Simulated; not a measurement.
# La2Ni2O4, a composed functional: a self-consistent calculation at fixed positions

Program: an electronic-structure code (development build), plane waves with its own PAW datasets. The cell is a known structure type with other elements put in, at an estimated volume. It was generated, and needn't be a real material.

## Input

Lengths are in Å, energies in eV and positions fractional. Keys for the starting density, mixing and convergence are left out.

```yaml
crystal:
  lattice:
    - [3.884024, 0.0, 0.0]
    - [1.942012, -4.733959, 0.0]
    - [0.0, 0.0, -7.682402]
  atoms:
    - { symbol: La, position: [0.44029, 0.11942, 0.75] }
    - { symbol: La, position: [0.55971, 0.88058, 0.25] }
    - { symbol: Ni, position: [0.72661, 0.54678, 0.75] }
    - { symbol: Ni, position: [0.27339, 0.45322, 0.25] }
    - { symbol: O, position: [0.1543, 0.6914, 0.9448] }
    - { symbol: O, position: [0.8457, 0.3086, 0.4448] }
    - { symbol: O, position: [0.8457, 0.3086, 0.0552] }
    - { symbol: O, position: [0.1543, 0.6914, 0.5552] }
kpoints:
  mp_grid: { grid: [5, 4, 3], shift: [0.0, 0.0, 0.0] }
magnetization:
  spin_polarized: false
scf:
  occupations: { method: fermi_dirac }
  lower_state_search: "off"
hamiltonian:
  pseudopotentials: { kind: paw }
  xc: { exchange: r2scan, correlation: pbe }
basis:
  ecutwfc: 500
```

## Result

- Free energy: -26485.6722 eV per cell, -3310.7090 eV per atom (its zero depends on the PAW datasets)
- Energy extrapolated to zero smearing: -26485.5239 eV per cell
- Valence electrons: 82
- k-points at the start of the run: 22
- Spin: not polarised

Electrons near each atom are the smooth valence density's integral over a sphere (radii in Å: La 1.40, Ni 1.38, O 0.95). The spheres may overlap, only waves up to 11 Å⁻¹ are summed, and the values aren't ionic charges.

| Atom | Electrons |
|---|---|
| La 1 | 8.07 |
| La 2 | 8.07 |
| Ni 3 | 17.13 |
| Ni 4 | 17.13 |
| O 5 | 5.42 |
| O 6 | 5.42 |
| O 7 | 5.42 |
| O 8 | 5.42 |

Long-wave Fourier components of the smooth valence density, as its integral over the cell times exp(-iG·r), in electrons:

| h k l | d, Å | Re | Im |
|---|---|---|---|
| 0 1 0 | 4.734 | -28.4 | 0.00 |
| 0 1 1 | 4.030 | -7.48 | 0.00 |
| 0 1 -1 | 4.030 | 7.48 | 0.00 |
| 0 0 2 | 3.841 | -25.3 | 0.00 |
| 1 0 0 | 3.593 | -2.34 | 0.00 |
| 1 1 0 | 3.593 | -2.34 | 0.00 |
| 1 0 1 | 3.255 | -19.3 | 0.00 |
| 1 0 -1 | 3.255 | 19.3 | 0.00 |
| 1 1 1 | 3.255 | 19.3 | 0.00 |
| 1 1 -1 | 3.255 | -19.3 | 0.00 |
| 0 1 2 | 2.983 | 15.3 | 0.00 |
| 0 1 -2 | 2.983 | 15.3 | 0.00 |
| 1 0 2 | 2.624 | 16.7 | 0.00 |
| 1 0 -2 | 2.624 | 16.7 | 0.00 |

This state isn't known to be the ground state.
